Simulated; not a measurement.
# B4LuLi, a composed functional: a self-consistent calculation at fixed positions

Program: an electronic-structure code (development build), plane waves with its own PAW datasets. The cell is a known structure type with other elements put in, then strained and with its atoms displaced. It was generated, and needn't be a real material.

## Input

Lengths are in Å, energies in eV and positions fractional. Keys for the starting density, mixing and convergence are left out.

```yaml
crystal:
  lattice:
    - [3.452293, -0.033733, 0.020274]
    - [-1.75536, 3.06508, -0.01758]
    - [0.032273, -0.013681, 5.479339]
  atoms:
    - { symbol: B, position: [0.679905, 0.322133, 0.275565] }
    - { symbol: B, position: [0.76412, 0.336429, 0.765266] }
    - { symbol: B, position: [0.342837, 0.629073, 0.304325] }
    - { symbol: B, position: [0.385744, 0.690783, 0.668316] }
    - { symbol: Lu, position: [0.013203, 0.028505, 0.969473] }
    - { symbol: Li, position: [0.961197, 0.988579, 0.494838] }
kpoints:
  mp_grid: { grid: [4, 4, 2], shift: [0, 0, 0] }
magnetization:
  spin_polarized: false
scf:
  occupations: { method: fermi_dirac, width: 0.0275 }
hamiltonian:
  pseudopotentials: { kind: paw }
  xc:
    exchange: hjs_pbesol
    correlation: pbesol
    exx: { coeff: 0.169, omega: 0.202 }
basis:
  ecutwfc: 420
```

## Result

The hybrid ran on the mesh above. Its free energy and density were then corrected to a 6×6×4 mesh, by adding the change that a PBEsol run showed between the two meshes.

- Free energy: -15448.5312 eV per cell, -2574.7552 eV per atom (its zero depends on the PAW datasets)
- Valence electrons: 40
- k-points at the start of the run: 20
- Spin: not polarised

Electrons near each atom are the smooth valence density's integral over a sphere (radii in Å: B 1.15, Lu 1.40, Li 1.40). The spheres may overlap, only waves up to 11 Å⁻¹ are summed, and the values aren't ionic charges.

| Atom | Electrons |
|---|---|
| B 1 | 2.66 |
| B 2 | 2.99 |
| B 3 | 2.83 |
| B 4 | 2.82 |
| Lu 5 | 23.50 |
| Li 6 | 3.90 |

Long-wave Fourier components of the smooth valence density, as its integral over the cell times exp(-iG·r), in electrons:

| h k l | d, Å | Re | Im |
|---|---|---|---|
| 0 0 1 | 5.479 | 17.0 | 3.99 |
| 0 1 0 | 3.048 | 16.2 | -3.10 |
| 1 -1 0 | 3.029 | 16.3 | 3.06 |
| 1 0 0 | 2.979 | 16.8 | -0.38 |
| 0 0 2 | 2.740 | 13.2 | 6.61 |
| 0 1 -1 | 2.669 | 13.7 | -6.97 |
| 1 -1 1 | 2.665 | 13.5 | 2.87 |
| 0 1 1 | 2.658 | 14.5 | -0.55 |
| 1 -1 -1 | 2.637 | 14.5 | -2.22 |
| 1 0 1 | 2.626 | 14.3 | 2.32 |
| 1 0 -1 | 2.609 | 14.5 | -4.37 |
| 1 -1 2 | 2.045 | 14.0 | 6.00 |
| 0 1 -2 | 2.042 | 12.8 | -6.22 |
| 0 1 2 | 2.033 | 15.2 | 2.92 |

This state isn't known to be the ground state.
